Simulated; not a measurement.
# Se6Li2, r2SCAN: a self-consistent calculation at fixed positions

Program: an electronic-structure code (development build), plane waves with its own PAW datasets. The cell is a known structure type with other elements put in, then strained and with its atoms displaced. It was generated, and needn't be a real material.

## Input

Lengths are in Å, energies in eV and positions fractional. Keys for the starting density, mixing and convergence are left out.

```yaml
crystal:
  lattice:
    - [5.445744, 0.004441, 0.003162]
    - [0.003077, 3.769691, -0.00073]
    - [-1.231865, -0.002831, 9.408891]
  atoms:
    - { symbol: Se, position: [0.767617, 0.304301, 0.555268] }
    - { symbol: Se, position: [0.220959, 0.719234, 0.440028] }
    - { symbol: Li, position: [0.263756, 0.229769, 0.651555] }
    - { symbol: Li, position: [0.715615, 0.694131, 0.340059] }
    - { symbol: Se, position: [0.426797, 0.222626, 0.185112] }
    - { symbol: Se, position: [0.572257, 0.741387, 0.813453] }
    - { symbol: Se, position: [0.900465, 0.265732, 0.183315] }
    - { symbol: Se, position: [0.135692, 0.758082, 0.819418] }
kpoints:
  mp_grid: { grid: [4, 5, 2], shift: [0.5, 0.0, 0.0] }
magnetization:
  spin_polarized: false
scf:
  occupations: { method: fermi_dirac }
  lower_state_search: "off"
hamiltonian:
  pseudopotentials: { kind: paw }
  xc: r2scan
basis:
  ecutwfc: 500
```

## Result

- Free energy: -33278.9329 eV per cell, -4159.8666 eV per atom (its zero depends on the PAW datasets)
- Energy extrapolated to zero smearing: -33278.8107 eV per cell
- Valence electrons: 102
- k-points at the start of the run: 20
- Spin: not polarised

Electrons near each atom are the smooth valence density's integral over a sphere (radii in Å: Se 1.40, Li 1.40). The spheres may overlap, only waves up to 11 Å⁻¹ are summed, and the values aren't ionic charges.

| Atom | Electrons |
|---|---|
| Se 1 | 14.72 |
| Se 2 | 14.69 |
| Li 3 | 2.74 |
| Li 4 | 2.80 |
| Se 5 | 14.72 |
| Se 6 | 14.77 |
| Se 7 | 14.74 |
| Se 8 | 14.84 |

Long-wave Fourier components of the smooth valence density, as its integral over the cell times exp(-iG·r), in electrons:

| h k l | d, Å | Re | Im |
|---|---|---|---|
| 0 0 1 | 9.410 | -7.01 | -0.58 |
| 1 0 0 | 5.400 | -1.18 | -2.31 |
| 1 0 -1 | 4.969 | -4.51 | 0.83 |
| 0 0 2 | 4.705 | -17.6 | 0.61 |
| 1 0 1 | 4.442 | -4.70 | -3.36 |
| 1 0 -2 | 3.799 | -10.8 | 2.21 |
| 0 1 0 | 3.770 | -6.11 | 0.56 |
| 0 1 -1 | 3.500 | 38.0 | 0.52 |
| 0 1 1 | 3.499 | -25.2 | -0.52 |
| 1 0 2 | 3.340 | 21.9 | 0.76 |
| 0 0 3 | 3.136 | -48.6 | 0.09 |
| 1 1 0 | 3.093 | 20.3 | -5.87 |
| 1 -1 0 | 3.089 | -24.9 | -3.44 |
| 1 1 -1 | 3.006 | -20.0 | -4.20 |

This state isn't known to be the ground state.
